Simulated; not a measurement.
# Mn2Cs2C6N6, a composed functional: a self-consistent calculation at fixed positions

Program: an electronic-structure code (development build), plane waves with its own PAW datasets. The cell is disordered. It was generated, and needn't be a real material.

## Input

Lengths are in Å, energies in eV and positions fractional. Keys for the starting density, mixing and convergence are left out.

```yaml
crystal:
  lattice:
    - [6.765541, -1.975901, -0.688651]
    - [1.834194, 5.738563, -0.644795]
    - [0.961112, 1.406597, 7.611753]
  atoms:
    - { symbol: Mn, position: [0.953377, 0.82699, 0.444314] }
    - { symbol: Mn, position: [0.840365, 0.692762, 0.095267] }
    - { symbol: Cs, position: [0.443266, 0.014735, 0.360153] }
    - { symbol: Cs, position: [0.677906, 0.232707, 0.84855] }
    - { symbol: C, position: [0.495783, 0.544311, 0.181844] }
    - { symbol: C, position: [0.933346, 0.240924, 0.498657] }
    - { symbol: C, position: [0.028139, 0.860489, 0.832248] }
    - { symbol: C, position: [0.075754, 0.118317, 0.087529] }
    - { symbol: C, position: [0.153774, 0.433158, 0.960537] }
    - { symbol: C, position: [0.262468, 0.517027, 0.401562] }
    - { symbol: "N", position: [0.83045, 0.295678, 0.24011] }
    - { symbol: "N", position: [0.297868, 0.967511, 0.758114] }
    - { symbol: "N", position: [0.37017, 0.651567, 0.883557] }
    - { symbol: "N", position: [0.706403, 0.745617, 0.672134] }
    - { symbol: "N", position: [0.011721, 0.561347, 0.71729] }
    - { symbol: "N", position: [0.290974, 0.478408, 0.673571] }
kpoints:
  mp_grid: { grid: [3, 3, 3], shift: [0.0, 0.5, 0.0] }
magnetization:
  spin_polarized: false
scf:
  occupations: { method: fermi_dirac }
  lower_state_search: "off"
hamiltonian:
  pseudopotentials: { kind: paw }
  xc: { exchange: r2scan, correlation: pbesol }
basis:
  ecutwfc: 500
```

## Result

- Free energy: -22973.0391 eV per cell, -1435.8149 eV per atom (its zero depends on the PAW datasets)
- Energy extrapolated to zero smearing: -22972.7671 eV per cell
- Valence electrons: 102
- k-points at the start of the run: 14
- Spin: not polarised

Electrons near each atom are the smooth valence density's integral over a sphere (radii in Å: Mn 1.40, Cs 1.40, C 1.06, N 1.02). The spheres may overlap, only waves up to 11 Å⁻¹ are summed, and the values aren't ionic charges.

| Atom | Electrons |
|---|---|
| Mn 1 | 13.62 |
| Mn 2 | 13.62 |
| Cs 3 | 6.70 |
| Cs 4 | 6.70 |
| C 5 | 2.94 |
| C 6 | 2.93 |
| C 7 | 2.96 |
| C 8 | 2.93 |
| C 9 | 2.95 |
| C 10 | 2.95 |
| N 11 | 4.26 |
| N 12 | 4.19 |
| N 13 | 4.18 |
| N 14 | 4.20 |
| N 15 | 4.26 |
| N 16 | 4.19 |

Long-wave Fourier components of the smooth valence density, as its integral over the cell times exp(-iG·r), in electrons:

| h k l | d, Å | Re | Im |
|---|---|---|---|
| 0 0 1 | 7.754 | -0.07 | 0.51 |
| 1 0 0 | 7.074 | 18.7 | 8.05 |
| 0 1 0 | 6.021 | -4.42 | 19.8 |
| 1 0 -1 | 5.309 | -14.3 | 9.22 |
| 1 0 1 | 5.146 | 6.15 | 0.29 |
| 0 1 1 | 5.019 | -9.42 | -5.00 |
| 1 1 0 | 4.675 | -5.35 | 13.4 |
| 0 1 -1 | 4.530 | -10.2 | 0.59 |
| 1 -1 0 | 4.501 | 6.79 | -10.0 |
| 1 1 1 | 4.116 | -4.57 | -5.56 |
| 1 -1 -1 | 4.071 | 5.66 | 5.99 |
| 1 1 -1 | 3.900 | 0.21 | -12.3 |
| 0 0 2 | 3.877 | -0.51 | 2.73 |
| 1 -1 1 | 3.736 | -5.26 | -8.18 |

This state isn't known to be the ground state.
